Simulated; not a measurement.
# I2Li2O4H8, r2SCAN: a self-consistent calculation at fixed positions

Program: an electronic-structure code (development build), plane waves with its own PAW datasets. The cell comes from a database entry, at a slightly scaled volume.

## Input

Lengths are in Å, energies in eV and positions fractional. Keys for the starting density, mixing and convergence are left out.

```yaml
crystal:
  lattice:
    - [5.485038, 0.0, 0.0]
    - [2.686381, 6.334877, 0.0]
    - [1.130376, 3.106881, 6.181017]
  atoms:
    - { symbol: I, position: [0.25309, 0.13252, 0.22338] }
    - { symbol: I, position: [0.74691, 0.86748, 0.77662] }
    - { symbol: Li, position: [0.297, 0.406, 0.48] }
    - { symbol: Li, position: [0.703, 0.594, 0.52] }
    - { symbol: O, position: [0.985, 0.7067, 0.308] }
    - { symbol: O, position: [0.015, 0.2933, 0.692] }
    - { symbol: O, position: [0.606, 0.4825, 0.3072] }
    - { symbol: O, position: [0.394, 0.5175, 0.6928] }
    - { symbol: H, position: [0.979161, 0.710554, 0.167861] }
    - { symbol: H, position: [0.020839, 0.289446, 0.832139] }
    - { symbol: H, position: [0.071801, 0.81468, 0.287168] }
    - { symbol: H, position: [0.928199, 0.18532, 0.712832] }
    - { symbol: H, position: [0.564661, 0.62891, 0.172618] }
    - { symbol: H, position: [0.435339, 0.37109, 0.827382] }
    - { symbol: H, position: [0.72709, 0.363156, 0.263887] }
    - { symbol: H, position: [0.27291, 0.636844, 0.736113] }
kpoints:
  mp_grid: { grid: [4, 3, 3], shift: [0.5, 0.0, 0.0] }
magnetization:
  spin_polarized: false
scf:
  occupations: { method: fermi_dirac }
  lower_state_search: "off"
hamiltonian:
  pseudopotentials: { kind: paw }
  xc: r2scan
basis:
  ecutwfc: 500
```

## Result

- Free energy: -17876.3203 eV per cell, -1117.2700 eV per atom (its zero depends on the PAW datasets)
- Energy extrapolated to zero smearing: -17876.3203 eV per cell
- Valence electrons: 72
- k-points at the start of the run: 18
- Spin: not polarised

Electrons near each atom are the smooth valence density's integral over a sphere (radii in Å: I 1.40, Li 1.40, O 0.95, H 0.66). The spheres may overlap, only waves up to 11 Å⁻¹ are summed, and the values aren't ionic charges.

| Atom | Electrons |
|---|---|
| I 1 | 15.13 |
| I 2 | 15.13 |
| Li 3 | 3.04 |
| Li 4 | 3.04 |
| O 5 | 6.03 |
| O 6 | 6.03 |
| O 7 | 6.03 |
| O 8 | 6.03 |
| H 9 | 1.02 |
| H 10 | 1.02 |
| H 11 | 1.03 |
| H 12 | 1.03 |
| H 13 | 1.02 |
| H 14 | 1.02 |
| H 15 | 1.02 |
| H 16 | 1.02 |

Long-wave Fourier components of the smooth valence density, as its integral over the cell times exp(-iG·r), in electrons:

| h k l | d, Å | Re | Im |
|---|---|---|---|
| 0 0 1 | 6.181 | -7.05 | 0.00 |
| 0 1 0 | 5.660 | -0.43 | 0.00 |
| 0 1 1 | 5.615 | 1.44 | 0.00 |
| 1 0 0 | 5.048 | 1.65 | 0.00 |
| 1 1 0 | 4.705 | -14.3 | 0.00 |
| 1 1 1 | 4.590 | -16.9 | 0.00 |
| 1 0 -1 | 3.964 | 16.9 | 0.00 |
| 1 0 1 | 3.857 | -16.4 | 0.00 |
| 0 1 -1 | 3.470 | 17.0 | 0.00 |
| 0 1 2 | 3.439 | -16.7 | 0.00 |
| 1 2 1 | 3.331 | 0.83 | 0.00 |
| 1 -1 -1 | 3.254 | 30.1 | 0.00 |
| 1 1 -1 | 3.240 | 6.25 | 0.00 |
| 1 -1 0 | 3.232 | 23.9 | 0.00 |

This state isn't known to be the ground state.
